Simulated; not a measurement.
# I6Tl2Pb2, r2SCAN: a self-consistent calculation at fixed positions

Program: an electronic-structure code (development build), plane waves with its own PAW datasets. The cell is strained, with displaced atoms. It was generated, and needn't be a real material.

## Input

Lengths are in Å, energies in eV and positions fractional. Keys for the starting density, mixing and convergence are left out.

```yaml
crystal:
  lattice:
    - [4.822079, -0.037117, 0.008665]
    - [2.470768, -7.255245, 0.022003]
    - [-0.022215, 0.028151, -11.529479]
  atoms:
    - { symbol: I, position: [0.863956, 0.150928, 0.770886] }
    - { symbol: I, position: [0.08357, 0.892478, 0.241036] }
    - { symbol: Tl, position: [0.309994, 0.490663, 0.731141] }
    - { symbol: Tl, position: [0.774615, 0.524912, 0.277832] }
    - { symbol: I, position: [0.692209, 0.687428, 0.947754] }
    - { symbol: I, position: [0.384626, 0.251542, 0.450723] }
    - { symbol: I, position: [0.337414, 0.272848, 0.070866] }
    - { symbol: I, position: [0.631251, 0.7168, 0.575984] }
    - { symbol: Pb, position: [0.982215, 0.017396, 0.010902] }
    - { symbol: Pb, position: [0.061037, 0.037233, 0.493522] }
kpoints:
  mp_grid: { grid: [4, 3, 2], shift: [0.5, 0.5, 0.5] }
magnetization:
  spin_polarized: false
scf:
  occupations: { method: fermi_dirac }
  lower_state_search: "off"
hamiltonian:
  pseudopotentials: { kind: paw }
  xc: r2scan
basis:
  ecutwfc: 500
```

## Result

- Free energy: -91932.9673 eV per cell, -9193.2967 eV per atom (its zero depends on the PAW datasets)
- Energy extrapolated to zero smearing: -91932.9673 eV per cell
- Valence electrons: 156
- k-points at the start of the run: 12
- Spin: not polarised

Electrons near each atom are the smooth valence density's integral over a sphere (radii in Å: I 1.40, Tl 1.40, Pb 1.40). The spheres may overlap, only waves up to 11 Å⁻¹ are summed, and the values aren't ionic charges.

| Atom | Electrons |
|---|---|
| I 1 | 15.14 |
| I 2 | 15.16 |
| Tl 3 | 11.16 |
| Tl 4 | 11.10 |
| I 5 | 15.08 |
| I 6 | 15.19 |
| I 7 | 15.11 |
| I 8 | 15.10 |
| Pb 9 | 11.91 |
| Pb 10 | 11.95 |

Long-wave Fourier components of the smooth valence density, as the integral over the cell of the density times exp(-iG·r), in electrons:

| h k l | d, Å | Re | Im |
|---|---|---|---|
| 0 0 1 | 11.529 | -0.30 | -0.58 |
| 0 1 0 | 7.236 | 10.9 | -7.13 |
| 0 1 -1 | 6.142 | -0.66 | 7.82 |
| 0 1 1 | 6.116 | 2.03 | -5.67 |
| 0 0 2 | 5.765 | 14.7 | -3.23 |
| 1 1 0 | 4.596 | 8.51 | -6.59 |
| 1 0 0 | 4.553 | 7.02 | 3.30 |
| 0 1 -2 | 4.519 | 9.38 | -3.65 |
| 0 1 2 | 4.498 | 16.7 | -3.98 |
| 1 1 -1 | 4.277 | 1.27 | 0.22 |
| 1 1 1 | 4.262 | 0.94 | 10.3 |
| 1 0 -1 | 4.237 | 23.3 | 14.4 |
| 1 0 1 | 4.232 | -5.33 | -1.82 |
| 0 0 3 | 3.843 | 1.02 | -2.26 |

This state isn't known to be the ground state.
